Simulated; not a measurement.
# ReIrF6Sr2, PBE: a self-consistent calculation at fixed positions

Program: an electronic-structure code (development build), plane waves with its own PAW datasets. The cell is a known structure type with other elements put in, then strained and with its atoms displaced. It was generated, and needn't be a real material.

## Input

Lengths are in Å, energies in eV and positions fractional. Keys for the starting density, mixing and convergence are left out.

```yaml
crystal:
  lattice:
    - [0.068617, 5.936507, 0.058124]
    - [5.914548, 0.068617, 0.085869]
    - [2.930277, 2.961065, -4.224644]
  atoms:
    - { symbol: Re, position: [0.474066, 0.455473, 0.043821] }
    - { symbol: Ir, position: [0.018533, 0.036018, 0.005371] }
    - { symbol: F, position: [0.210698, 0.254516, 0.026485] }
    - { symbol: F, position: [0.258897, 0.784348, 0.004927] }
    - { symbol: F, position: [0.765715, 0.706908, 0.017373] }
    - { symbol: F, position: [0.711108, 0.249397, 0.020529] }
    - { symbol: F, position: [0.230595, 0.23644, 0.52508] }
    - { symbol: F, position: [0.733511, 0.730048, 0.495391] }
    - { symbol: Sr, position: [0.737988, 0.248648, 0.44016] }
    - { symbol: Sr, position: [0.207213, 0.71925, 0.554964] }
kpoints:
  mp_grid: { grid: [4, 4, 4], shift: [0.5, 0.0, 0.5] }
magnetization:
  spin_polarized: false
scf:
  occupations: { method: fermi_dirac }
  lower_state_search: "off"
hamiltonian:
  pseudopotentials: { kind: paw }
  xc: pbe
basis:
  ecutwfc: 420
```

## Result

- Free energy: -34735.8400 eV per cell, -3473.5840 eV per atom (its zero depends on the PAW datasets)
- Energy extrapolated to zero smearing: -34735.6948 eV per cell
- Valence electrons: 94
- k-points at the start of the run: 32
- Spin: not polarised

Electrons near each atom are the smooth valence density's integral over a sphere (radii in Å: Re 1.40, Ir 1.40, F 0.96, Sr 1.40). The spheres may overlap, only waves up to 11 Å⁻¹ are summed, and the values aren't ionic charges.

| Atom | Electrons |
|---|---|
| Re 1 | 14.06 |
| Ir 2 | 16.41 |
| F 3 | 6.88 |
| F 4 | 6.72 |
| F 5 | 6.69 |
| F 6 | 6.85 |
| F 7 | 6.76 |
| F 8 | 6.68 |
| Sr 9 | 8.02 |
| Sr 10 | 7.95 |

Long-wave Fourier components of the smooth valence density, as its integral over the cell times exp(-iG·r), in electrons:

| h k l | d, Å | Re | Im |
|---|---|---|---|
| 0 1 0 | 4.936 | 0.00 | -6.82 |
| 1 0 0 | 4.926 | 3.75 | -3.22 |
| 1 0 1 | 4.840 | 7.09 | -0.18 |
| 0 1 1 | 4.806 | -2.23 | -3.97 |
| 0 0 1 | 4.295 | 23.8 | -5.57 |
| 1 1 1 | 4.237 | 22.7 | -6.46 |
| 1 -1 0 | 4.141 | 22.9 | -3.60 |
| 1 1 0 | 3.069 | 15.4 | -1.94 |
| 1 -1 1 | 2.991 | 14.7 | -4.21 |
| 1 -1 -1 | 2.971 | 15.5 | 0.41 |
| 2 0 1 | 2.967 | 16.2 | 1.55 |
| 1 1 2 | 2.966 | 13.8 | -4.41 |
| 0 2 1 | 2.956 | 15.5 | 3.11 |
| 0 1 -1 | 2.606 | 5.61 | -5.48 |

This state isn't known to be the ground state.
